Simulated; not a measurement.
# Ni4Si2O8, a composed functional: a self-consistent calculation at fixed positions

Program: an electronic-structure code (development build), plane waves with its own PAW datasets. The cell matches entry 9005831 of the Crystallography Open Database, at 1.001 times its volume per atom.

## Input

Lengths are in Å, energies in eV and positions fractional. Keys for the starting density, mixing and convergence are left out.

```yaml
crystal:
  lattice:
    - [0.0, 4.04418195, 4.04418195]
    - [4.04418195, 0.0, 4.04418195]
    - [4.04418195, 4.04418195, 0.0]
  atoms:
    - { symbol: Ni, position: [0.625, 0.625, 0.625] }
    - { symbol: Ni, position: [0.125, 0.625, 0.625] }
    - { symbol: Ni, position: [0.625, 0.625, 0.125] }
    - { symbol: Ni, position: [0.625, 0.125, 0.625] }
    - { symbol: Si, position: [0.0, 0.0, 0.0] }
    - { symbol: Si, position: [0.25, 0.25, 0.25] }
    - { symbol: O, position: [0.3675, 0.3675, 0.3675] }
    - { symbol: O, position: [0.3525, 0.8825, 0.8825] }
    - { symbol: O, position: [0.3675, 0.3675, 0.8975] }
    - { symbol: O, position: [0.8825, 0.3525, 0.8825] }
    - { symbol: O, position: [0.8975, 0.3675, 0.3675] }
    - { symbol: O, position: [0.8825, 0.8825, 0.8825] }
    - { symbol: O, position: [0.3675, 0.8975, 0.3675] }
    - { symbol: O, position: [0.8825, 0.8825, 0.3525] }
kpoints:
  mp_grid: { grid: [4, 4, 4], shift: [0.0, 0.0, 0.0] }
magnetization:
  spin_polarized: false
scf:
  occupations: { method: fermi_dirac }
  lower_state_search: "off"
hamiltonian:
  pseudopotentials: { kind: paw }
  xc: { exchange: { pbe: 0.11, rpbe: 0.89 }, correlation: lda }
basis:
  ecutwfc: 420
```

## Result

- Free energy: -29417.4233 eV per cell, -2101.2445 eV per atom (its zero depends on the PAW datasets)
- Energy extrapolated to zero smearing: -29417.0715 eV per cell
- Valence electrons: 128
- k-points at the start of the run: 8
- Spin: not polarised

Electrons near each atom are the smooth valence density's integral over a sphere (radii in Å: Ni 1.38, Si 1.40, O 0.95). The spheres may overlap, only waves up to 11 Å⁻¹ are summed, and the values aren't ionic charges.

| Atom | Electrons |
|---|---|
| Ni 1 | 17.60 |
| Ni 2 | 17.60 |
| Ni 3 | 17.60 |
| Ni 4 | 17.60 |
| Si 5 | 6.87 |
| Si 6 | 6.87 |
| O 7 | 5.88 |
| O 8 | 5.88 |
| O 9 | 5.88 |
| O 10 | 5.88 |
| O 11 | 5.88 |
| O 12 | 5.88 |
| O 13 | 5.88 |
| O 14 | 5.88 |

Long-wave Fourier components of the smooth valence density, as its integral over the cell times exp(-iG·r), in electrons:

| h k l | d, Å | Re | Im |
|---|---|---|---|
| 0 0 1 | 4.670 | -17.9 | 17.9 |
| 0 1 0 | 4.670 | -17.9 | 17.9 |
| 1 0 0 | 4.670 | -17.9 | 17.9 |
| 1 1 1 | 4.670 | -17.9 | -17.9 |
| 0 1 -1 | 2.860 | 1.87 | 0.00 |
| 1 0 -1 | 2.860 | 1.87 | 0.00 |
| 1 1 2 | 2.860 | 1.87 | 0.00 |
| 1 2 1 | 2.860 | 1.87 | 0.00 |
| 1 -1 0 | 2.860 | 1.87 | 0.00 |
| 2 1 1 | 2.860 | 1.87 | 0.00 |
| 1 1 -1 | 2.439 | 18.2 | -18.2 |
| 1 2 0 | 2.439 | 18.2 | 18.2 |
| 1 2 2 | 2.439 | 18.2 | -18.2 |
| 2 1 0 | 2.439 | 18.2 | 18.2 |

This state isn't known to be the ground state.
